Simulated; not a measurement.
# BaSnAg2Se4, r2SCAN: a self-consistent calculation at fixed positions

Program: an electronic-structure code (development build), plane waves with its own PAW datasets. The cell is strained, with displaced atoms. It was generated, and needn't be a real material.

## Input

Lengths are in Å, energies in eV and positions fractional. Keys for the starting density, mixing and convergence are left out.

```yaml
crystal:
  lattice:
    - [-3.702944, 3.81937, 4.233349]
    - [3.447031, -3.569609, 3.790292]
    - [3.70922, 3.575564, -4.008694]
  atoms:
    - { symbol: Ba, position: [0.994044, 0.947742, 0.969182] }
    - { symbol: Sn, position: [0.50913, 0.529472, 0.023121] }
    - { symbol: Ag, position: [0.700951, 0.184068, 0.514534] }
    - { symbol: Ag, position: [0.304631, 0.774815, 0.494335] }
    - { symbol: Se, position: [0.531625, 0.511569, 0.385577] }
    - { symbol: Se, position: [0.133598, 0.118419, 0.580222] }
    - { symbol: Se, position: [0.492835, 0.872164, 0.037308] }
    - { symbol: Se, position: [0.874345, 0.442848, 0.999685] }
kpoints:
  mp_grid: { grid: [3, 4, 4], shift: [0.0, 0.0, 0.0] }
magnetization:
  spin_polarized: false
scf:
  occupations: { method: tetrahedron }
  lower_state_search: "off"
hamiltonian:
  pseudopotentials: { kind: paw }
  xc: r2scan
basis:
  ecutwfc: 500
```

## Result

- Free energy: -49128.6829 eV per cell, -6141.0854 eV per atom (its zero depends on the PAW datasets)
- Valence electrons: 126
- k-points at the start of the run: 26
- Spin: not polarised

Electrons near each atom are the smooth valence density's integral over a sphere (radii in Å: Ba 1.40, Sn 1.40, Ag 1.40, Se 1.40). The spheres may overlap, only waves up to 11 Å⁻¹ are summed, and the values aren't ionic charges.

| Atom | Electrons |
|---|---|
| Ba 1 | 7.33 |
| Sn 2 | 12.62 |
| Ag 3 | 18.08 |
| Ag 4 | 17.99 |
| Se 5 | 15.23 |
| Se 6 | 15.03 |
| Se 7 | 15.47 |
| Se 8 | 15.10 |

Long-wave Fourier components of the smooth valence density, as the integral over the cell of the density times exp(-iG·r), in electrons:

| h k l | d, Å | Re | Im |
|---|---|---|---|
| 1 0 0 | 5.601 | -23.8 | 2.77 |
| 1 0 -1 | 5.503 | -0.39 | -2.34 |
| 0 1 -1 | 5.267 | -25.6 | 0.09 |
| 0 1 0 | 5.171 | -2.66 | 2.01 |
| 0 0 1 | 5.147 | -10.4 | -5.07 |
| 1 -1 0 | 5.123 | -10.1 | 5.00 |
| 1 1 -1 | 4.000 | -32.3 | -4.25 |
| 1 -1 1 | 3.692 | 4.10 | -0.39 |
| 1 -1 -1 | 3.573 | 0.04 | 2.32 |
| 2 0 -1 | 3.296 | 34.4 | 36.0 |
| 1 1 -2 | 3.162 | 31.6 | -35.0 |
| 1 1 0 | 3.155 | 31.6 | -31.4 |
| 2 -1 0 | 3.123 | 5.07 | -26.5 |
| 2 -1 -1 | 3.069 | -14.0 | -22.5 |

This state isn't known to be the ground state.
